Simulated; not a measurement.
# Sr2Au2Bi2, PBE0: a self-consistent calculation at fixed positions

Program: an electronic-structure code (development build), plane waves with its own PAW datasets. The cell is strained, with displaced atoms. It was generated, and needn't be a real material.

## Input

Lengths are in Å, energies in eV and positions fractional. Keys for the starting density, mixing and convergence are left out.

```yaml
crystal:
  lattice:
    - [2.368444, 4.115859, 0.054204]
    - [-2.339566, 4.099186, 0.037595]
    - [0.030055, 0.095909, 8.896493]
  atoms:
    - { symbol: Sr, position: [0.340238, 0.314773, 0.25205] }
    - { symbol: Sr, position: [0.663992, 0.662856, 0.753258] }
    - { symbol: Au, position: [0.009579, 0.998109, 0.002717] }
    - { symbol: Au, position: [0.99336, 0.997439, 0.499035] }
    - { symbol: Bi, position: [0.325995, 0.34885, 0.752635] }
    - { symbol: Bi, position: [0.648918, 0.673079, 0.245763] }
kpoints:
  mp_grid: { grid: [3, 3, 1], shift: [0, 0, 0] }
magnetization:
  spin_polarized: false
scf:
  occupations: { method: fermi_dirac, width: 0.0101 }
hamiltonian:
  pseudopotentials: { kind: paw }
  xc: pbe0
basis:
  ecutwfc: 420
```

## Result

The hybrid ran on the mesh above. Its free energy and density were then corrected to a 5×5×2 mesh, by adding the change that a PBE run showed between the two meshes.

- Free energy: -58183.3873 eV per cell, -9697.2312 eV per atom (its zero depends on the PAW datasets)
- Valence electrons: 88
- k-points at the start of the run: 5
- Spin: not polarised

Electrons near each atom are the smooth valence density's integral over a sphere (radii in Å: Sr 1.40, Au 1.40, Bi 1.40). The spheres may overlap, only waves up to 11 Å⁻¹ are summed, and the values aren't ionic charges.

| Atom | Electrons |
|---|---|
| Sr 1 | 8.33 |
| Sr 2 | 8.32 |
| Au 3 | 17.69 |
| Au 4 | 17.69 |
| Bi 5 | 13.07 |
| Bi 6 | 13.07 |

Long-wave Fourier components of the smooth valence density, as the integral over the cell of the density times exp(-iG·r), in electrons:

| h k l | d, Å | Re | Im |
|---|---|---|---|
| 0 0 1 | 8.895 | 0.66 | -0.41 |
| 0 0 2 | 4.447 | -5.06 | -0.10 |
| 1 1 0 | 4.107 | 13.5 | -0.32 |
| 1 0 0 | 4.097 | 11.7 | -1.04 |
| 0 1 0 | 4.072 | 12.6 | 0.74 |
| 1 1 1 | 3.760 | -7.76 | -1.66 |
| 1 0 1 | 3.745 | 6.34 | -0.07 |
| 0 1 1 | 3.710 | 6.04 | -1.97 |
| 1 1 -1 | 3.698 | 7.28 | -1.78 |
| 1 0 -1 | 3.697 | -6.82 | -2.28 |
| 0 1 -1 | 3.696 | -6.52 | 2.37 |
| 1 1 2 | 3.051 | 35.2 | 0.10 |
| 1 0 2 | 3.039 | 37.5 | 0.08 |
| 0 1 2 | 3.011 | 36.6 | -0.30 |

This state isn't known to be the ground state.
